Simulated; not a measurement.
# Pb4Ca2, PBE: a self-consistent calculation at fixed positions

Program: an electronic-structure code (development build), plane waves with its own PAW datasets. The cell is a known structure type with other elements put in, then strained and with its atoms displaced. It was generated, and needn't be a real material.

## Input

Lengths are in Å, energies in eV and positions fractional. Keys for the starting density, mixing and convergence are left out.

```yaml
crystal:
  lattice:
    - [4.866491, 0.077216, -0.044896]
    - [-2.366375, 4.209918, -0.104117]
    - [-0.067376, -0.219322, 7.502308]
  atoms:
    - { symbol: Pb, position: [0.352986, 0.661168, 0.262815] }
    - { symbol: Pb, position: [0.665909, 0.360856, 0.764837] }
    - { symbol: Ca, position: [0.96563, 0.993487, 0.993271] }
    - { symbol: Ca, position: [0.070211, 0.090631, 0.493322] }
    - { symbol: Pb, position: [0.330972, 0.667592, 0.766337] }
    - { symbol: Pb, position: [0.696495, 0.370643, 0.256272] }
kpoints:
  mp_grid: { grid: [4, 4, 3], shift: [0.0, 0.0, 0.0] }
magnetization:
  spin_polarized: false
scf:
  occupations: { method: fermi_dirac }
  lower_state_search: "off"
hamiltonian:
  pseudopotentials: { kind: paw }
  xc: pbe
basis:
  ecutwfc: 420
```

## Result

- Free energy: -51258.4391 eV per cell, -8543.0732 eV per atom (its zero depends on the PAW datasets)
- Energy extrapolated to zero smearing: -51258.3922 eV per cell
- Valence electrons: 76
- k-points at the start of the run: 26
- Spin: not polarised

Electrons near each atom are the smooth valence density's integral over a sphere (radii in Å: Pb 1.40, Ca 1.40). The spheres may overlap, only waves up to 11 Å⁻¹ are summed, and the values aren't ionic charges.

| Atom | Electrons |
|---|---|
| Pb 1 | 12.29 |
| Pb 2 | 12.28 |
| Ca 3 | 8.52 |
| Ca 4 | 8.53 |
| Pb 5 | 12.29 |
| Pb 6 | 12.28 |

Long-wave Fourier components of the smooth valence density, as its integral over the cell times exp(-iG·r), in electrons:

| h k l | d, Å | Re | Im |
|---|---|---|---|
| 0 0 1 | 7.492 | 0.94 | -0.07 |
| 1 0 0 | 4.277 | -5.92 | -0.15 |
| 0 1 0 | 4.242 | -10.4 | -1.32 |
| 1 -1 0 | 4.165 | -2.68 | 1.75 |
| 0 1 -1 | 3.787 | 0.68 | 2.90 |
| 1 0 -1 | 3.787 | -1.11 | 4.98 |
| 0 0 2 | 3.746 | -22.8 | 6.85 |
| 1 -1 1 | 3.662 | 0.77 | -0.41 |
| 1 0 1 | 3.645 | 1.40 | 3.89 |
| 1 -1 -1 | 3.618 | -1.52 | 0.28 |
| 0 1 1 | 3.602 | 0.68 | 4.37 |
| 0 1 -2 | 2.893 | 27.2 | -2.46 |
| 1 0 -2 | 2.882 | 23.1 | -0.80 |
| 1 -1 2 | 2.805 | 21.1 | 1.01 |

This state isn't known to be the ground state.
